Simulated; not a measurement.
# PdBr2, HSE06: a self-consistent calculation at fixed positions

Program: an electronic-structure code (development build), plane waves with its own PAW datasets. The cell is a known structure type with other elements put in, at an estimated volume. It was generated, and needn't be a real material.

## Input

Lengths are in Å, energies in eV and positions fractional. Keys for the starting density, mixing and convergence are left out.

```yaml
crystal:
  lattice:
    - [1.811661, 3.137888, 0.0]
    - [-1.811661, 3.137888, 0.0]
    - [0.0, 0.0, 6.084619]
  atoms:
    - { symbol: Pd, position: [0.0, 0.0, 0.0] }
    - { symbol: Br, position: [0.33333, 0.33334, 0.25] }
    - { symbol: Br, position: [0.66667, 0.66666, 0.75] }
kpoints:
  mp_grid: { grid: [4, 4, 2], shift: [0, 0, 0] }
magnetization:
  spin_polarized: false
scf:
  occupations: { method: fermi_dirac }
hamiltonian:
  pseudopotentials: { kind: paw }
  xc: hse06
basis:
  ecutwfc: 420
```

## Result

The hybrid ran on the mesh above. Its free energy and density were then corrected to a 6×6×3 mesh, by adding the change that a PBE run showed between the two meshes.

- Free energy: -12545.4904 eV per cell, -4181.8301 eV per atom (its zero depends on the PAW datasets)
- Valence electrons: 32
- k-points at the start of the run: 8
- Spin: not polarised

Electrons near each atom are the smooth valence density's integral over a sphere (radii in Å: Pd 1.40, Br 1.40). The spheres may overlap, only waves up to 11 Å⁻¹ are summed, and the values aren't ionic charges.

| Atom | Electrons |
|---|---|
| Pd 1 | 17.26 |
| Br 2 | 6.09 |
| Br 3 | 6.09 |

Long-wave Fourier components of the smooth valence density, as the integral over the cell of the density times exp(-iG·r), in electrons:

| h k l | d, Å | Re | Im |
|---|---|---|---|
| 0 0 1 | 6.085 | 16.0 | 0.00 |
| 0 1 0 | 3.138 | 8.98 | 0.00 |
| 1 0 0 | 3.138 | 8.98 | 0.00 |
| 1 1 0 | 3.138 | 8.98 | 0.00 |
| 0 0 2 | 3.042 | 5.98 | 0.00 |
| 0 1 1 | 2.789 | 6.75 | 0.00 |
| 0 1 -1 | 2.789 | 15.1 | 0.00 |
| 1 0 1 | 2.789 | 6.75 | 0.00 |
| 1 0 -1 | 2.789 | 15.1 | 0.00 |
| 1 1 1 | 2.789 | 15.1 | 0.00 |
| 1 1 -1 | 2.789 | 6.75 | 0.00 |
| 0 1 2 | 2.184 | 9.56 | 0.00 |
| 0 1 -2 | 2.184 | 9.58 | 0.00 |
| 1 0 2 | 2.184 | 9.56 | 0.00 |

This state isn't known to be the ground state.
